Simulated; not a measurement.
# PLiS4Co, PBE: a self-consistent calculation at fixed positions

Program: an electronic-structure code (development build), plane waves with its own PAW datasets. The cell is a slab in vacuum. It was generated, and needn't be a real material.

## Input

Lengths are in Å, energies in eV and positions fractional. Keys for the starting density, mixing and convergence are left out.

```yaml
crystal:
  lattice:
    - [5.924513, 0.0, 0.0]
    - [-2.898854, -5.392381, 0.0]
    - [0.0, 0.0, 17.844627]
  atoms:
    - { symbol: P, position: [0.510184, 0.394358, 0.233409] }
    - { symbol: Li, position: [0.470059, 0.439355, 0.026451] }
    - { symbol: S, position: [0.157094, 0.117263, 0.201341] }
    - { symbol: S, position: [0.427406, 0.675813, 0.243642] }
    - { symbol: S, position: [0.40581, 0.809796, 0.051329] }
    - { symbol: S, position: [0.76393, 0.488005, 0.148447] }
    - { symbol: Co, position: [0.233559, 0.765964, 0.169185] }
kpoints:
  mp_grid: { grid: [4, 4, 1], shift: [0.0, 0.0, 0.0] }
magnetization:
  spin_polarized: false
scf:
  occupations: { method: fermi_dirac }
  lower_state_search: "off"
hamiltonian:
  pseudopotentials: { kind: paw }
  xc: pbe
basis:
  ecutwfc: 420
```

## Result

- Free energy: -9694.5048 eV per cell, -1384.9293 eV per atom (its zero depends on the PAW datasets)
- Energy extrapolated to zero smearing: -9694.3878 eV per cell
- Valence electrons: 49
- k-points at the start of the run: 10
- Spin: not polarised

Electrons near each atom are the smooth valence density's integral over a sphere (radii in Å: P 1.39, Li 1.40, S 1.32, Co 1.39). The spheres may overlap, only waves up to 11 Å⁻¹ are summed, and the values aren't ionic charges.

| Atom | Electrons |
|---|---|
| P 1 | 5.27 |
| Li 2 | 2.32 |
| S 3 | 5.32 |
| S 4 | 5.65 |
| S 5 | 5.11 |
| S 6 | 5.39 |
| Co 7 | 16.69 |

Long-wave Fourier components of the smooth valence density, as the integral over the cell of the density times exp(-iG·r), in electrons:

| h k l | d, Å | Re | Im |
|---|---|---|---|
| 0 0 1 | 17.845 | 22.6 | -38.1 |
| 0 0 2 | 8.922 | -17.5 | -27.9 |
| 0 0 3 | 5.948 | -20.7 | 4.98 |
| 0 1 0 | 5.392 | -4.80 | 17.3 |
| 1 0 0 | 5.218 | -9.07 | -19.0 |
| 1 -1 0 | 5.167 | -10.2 | -4.05 |
| 0 1 1 | 5.162 | 11.3 | 13.1 |
| 0 1 -1 | 5.162 | -14.7 | 5.87 |
| 1 0 1 | 5.008 | -20.0 | -3.68 |
| 1 0 -1 | 5.008 | 11.1 | -13.4 |
| 1 -1 1 | 4.963 | -11.7 | 5.24 |
| 1 -1 -1 | 4.963 | -3.29 | -9.84 |
| 0 1 2 | 4.615 | 14.1 | -3.12 |
| 0 1 -2 | 4.615 | -10.9 | -5.94 |

This state isn't known to be the ground state. Spin polarisation was switched off, and a magnetic state may lie much lower.
